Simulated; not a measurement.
# K2Te6Sn3, LDA: a self-consistent calculation at fixed positions

Program: an electronic-structure code (development build), plane waves with its own PAW datasets. The cell is a known structure type with other elements put in, then strained and with its atoms displaced. It was generated, and needn't be a real material.

## Input

Lengths are in Å, energies in eV and positions fractional. Keys for the starting density, mixing and convergence are left out.

```yaml
crystal:
  lattice:
    - [2.214829, 3.814242, 0.017144]
    - [-2.122745, 3.761078, 0.036059]
    - [-0.122049, -2.376753, 21.085797]
  atoms:
    - { symbol: K, position: [0.024751, 0.991526, 0.012657] }
    - { symbol: Te, position: [0.068072, 0.124757, 0.261942] }
    - { symbol: Te, position: [0.386361, 0.3407, 0.08372] }
    - { symbol: Te, position: [0.677163, 0.58897, 0.915777] }
    - { symbol: K, position: [0.273634, 0.266953, 0.826794] }
    - { symbol: Te, position: [0.940627, 0.904053, 0.736885] }
    - { symbol: Te, position: [0.799108, 0.80601, 0.439791] }
    - { symbol: Sn, position: [0.713756, 0.762105, 0.175177] }
    - { symbol: Sn, position: [0.46595, 0.432727, 0.346227] }
    - { symbol: Te, position: [0.180562, 0.197378, 0.56438] }
    - { symbol: Sn, position: [0.552693, 0.554766, 0.646354] }
kpoints:
  mp_grid: { grid: [5, 5, 1], shift: [0.0, 0.5, 0.5] }
magnetization:
  spin_polarized: false
scf:
  occupations: { method: fermi_dirac }
  lower_state_search: "off"
hamiltonian:
  pseudopotentials: { kind: paw }
  xc: lda
basis:
  ecutwfc: 420
```

## Result

- Free energy: -61596.6419 eV per cell, -5599.6947 eV per atom (its zero depends on the PAW datasets)
- Energy extrapolated to zero smearing: -61596.5119 eV per cell
- Valence electrons: 156
- k-points at the start of the run: 13
- Spin: not polarised

Electrons near each atom are the smooth valence density's integral over a sphere (radii in Å: K 1.40, Te 1.40, Sn 1.40). The spheres may overlap, only waves up to 11 Å⁻¹ are summed, and the values aren't ionic charges.

| Atom | Electrons |
|---|---|
| K 1 | 8.03 |
| Te 2 | 14.12 |
| Te 3 | 14.18 |
| Te 4 | 14.12 |
| K 5 | 7.97 |
| Te 6 | 14.11 |
| Te 7 | 13.95 |
| Sn 8 | 12.09 |
| Sn 9 | 12.08 |
| Te 10 | 14.00 |
| Sn 11 | 12.06 |

Long-wave Fourier components of the smooth valence density, as its integral over the cell times exp(-iG·r), in electrons:

| h k l | d, Å | Re | Im |
|---|---|---|---|
| 0 0 1 | 21.101 | -1.39 | -5.09 |
| 0 0 2 | 10.551 | -5.86 | -6.12 |
| 0 0 3 | 7.034 | 6.41 | 1.28 |
| 0 0 4 | 5.275 | -5.85 | 0.55 |
| 0 0 5 | 4.220 | -3.66 | -0.98 |
| 1 0 0 | 3.797 | -0.31 | 6.26 |
| 1 0 -1 | 3.777 | -5.12 | -2.16 |
| 1 1 -1 | 3.777 | -1.51 | -4.56 |
| 1 1 0 | 3.766 | -3.46 | -3.02 |
| 0 1 0 | 3.721 | -2.69 | -1.86 |
| 1 0 1 | 3.698 | -5.41 | 5.34 |
| 0 1 -1 | 3.692 | 0.61 | 1.27 |
| 1 1 -2 | 3.671 | -11.5 | -1.83 |
| 1 0 -2 | 3.643 | 3.18 | -2.31 |

This state isn't known to be the ground state.
